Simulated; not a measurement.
# Mn2As2O7, a composed functional: a self-consistent calculation at fixed positions

Program: an electronic-structure code (development build), plane waves with its own PAW datasets. The cell is a known structure type with other elements put in, at an estimated volume. It was generated, and needn't be a real material.

## Input

Lengths are in Å, energies in eV and positions fractional. Keys for the starting density, mixing and convergence are left out.

```yaml
crystal:
  lattice:
    - [3.26555937, 4.24923283, 0.0]
    - [3.26555937, -4.24923283, 0.0]
    - [0.9309897, 0.0, -4.46808715]
  atoms:
    - { symbol: Mn, position: [0.30427, 0.69573, 0.5] }
    - { symbol: Mn, position: [0.69573, 0.30427, 0.5] }
    - { symbol: As, position: [0.22491, 0.22491, 0.08914] }
    - { symbol: As, position: [0.77509, 0.77509, 0.91086] }
    - { symbol: O, position: [0.0, 0.0, 0.0] }
    - { symbol: O, position: [0.3843, 0.3843, 0.7828] }
    - { symbol: O, position: [0.6157, 0.6157, 0.2172] }
    - { symbol: O, position: [0.3885, 0.0803, 0.2753] }
    - { symbol: O, position: [0.9197, 0.6115, 0.7247] }
    - { symbol: O, position: [0.6115, 0.9197, 0.7247] }
    - { symbol: O, position: [0.0803, 0.3885, 0.2753] }
kpoints:
  mp_grid: { grid: [4, 4, 4], shift: [0.5, 0.5, 0.0] }
magnetization:
  spin_polarized: false
scf:
  occupations: { method: fermi_dirac, width: 0.049 }
  lower_state_search: "off"
hamiltonian:
  pseudopotentials: { kind: paw }
  xc: { exchange: { rpw86: 0.15, rpbe: 0.85 }, correlation: pbe }
basis:
  ecutwfc: 420
```

## Result

- Free energy: -21521.2458 eV per cell, -1956.4769 eV per atom (its zero depends on the PAW datasets)
- Energy extrapolated to zero smearing: -21521.1672 eV per cell
- Valence electrons: 102
- k-points at the start of the run: 22
- Spin: not polarised

Electrons near each atom are the smooth valence density's integral over a sphere (radii in Å: Mn 1.40, As 1.40, O 0.95). The spheres may overlap, only waves up to 11 Å⁻¹ are summed, and the values aren't ionic charges.

| Atom | Electrons |
|---|---|
| Mn 1 | 14.32 |
| Mn 2 | 14.32 |
| As 3 | 18.72 |
| As 4 | 18.72 |
| O 5 | 6.20 |
| O 6 | 5.98 |
| O 7 | 5.98 |
| O 8 | 5.96 |
| O 9 | 5.96 |
| O 10 | 5.96 |
| O 11 | 5.96 |

Long-wave Fourier components of the smooth valence density, as its integral over the cell times exp(-iG·r), in electrons:

| h k l | d, Å | Re | Im |
|---|---|---|---|
| 0 1 0 | 5.109 | -6.24 | 0.00 |
| 1 0 0 | 5.109 | -6.24 | 0.00 |
| 0 0 1 | 4.468 | -0.47 | 0.00 |
| 1 -1 0 | 4.249 | 12.6 | 0.00 |
| 0 1 1 | 3.673 | -2.25 | 0.00 |
| 1 0 1 | 3.673 | -2.25 | 0.00 |
| 1 1 0 | 3.197 | -10.4 | 0.00 |
| 0 1 -1 | 3.121 | 27.5 | 0.00 |
| 1 0 -1 | 3.121 | 27.5 | 0.00 |
| 1 -1 1 | 3.079 | 40.5 | 0.00 |
| 1 -1 -1 | 3.079 | 40.5 | 0.00 |
| 1 1 1 | 2.894 | -43.4 | 0.00 |
| 1 -2 0 | 2.590 | 15.4 | 0.00 |
| 2 -1 0 | 2.590 | 15.4 | 0.00 |

This state isn't known to be the ground state.
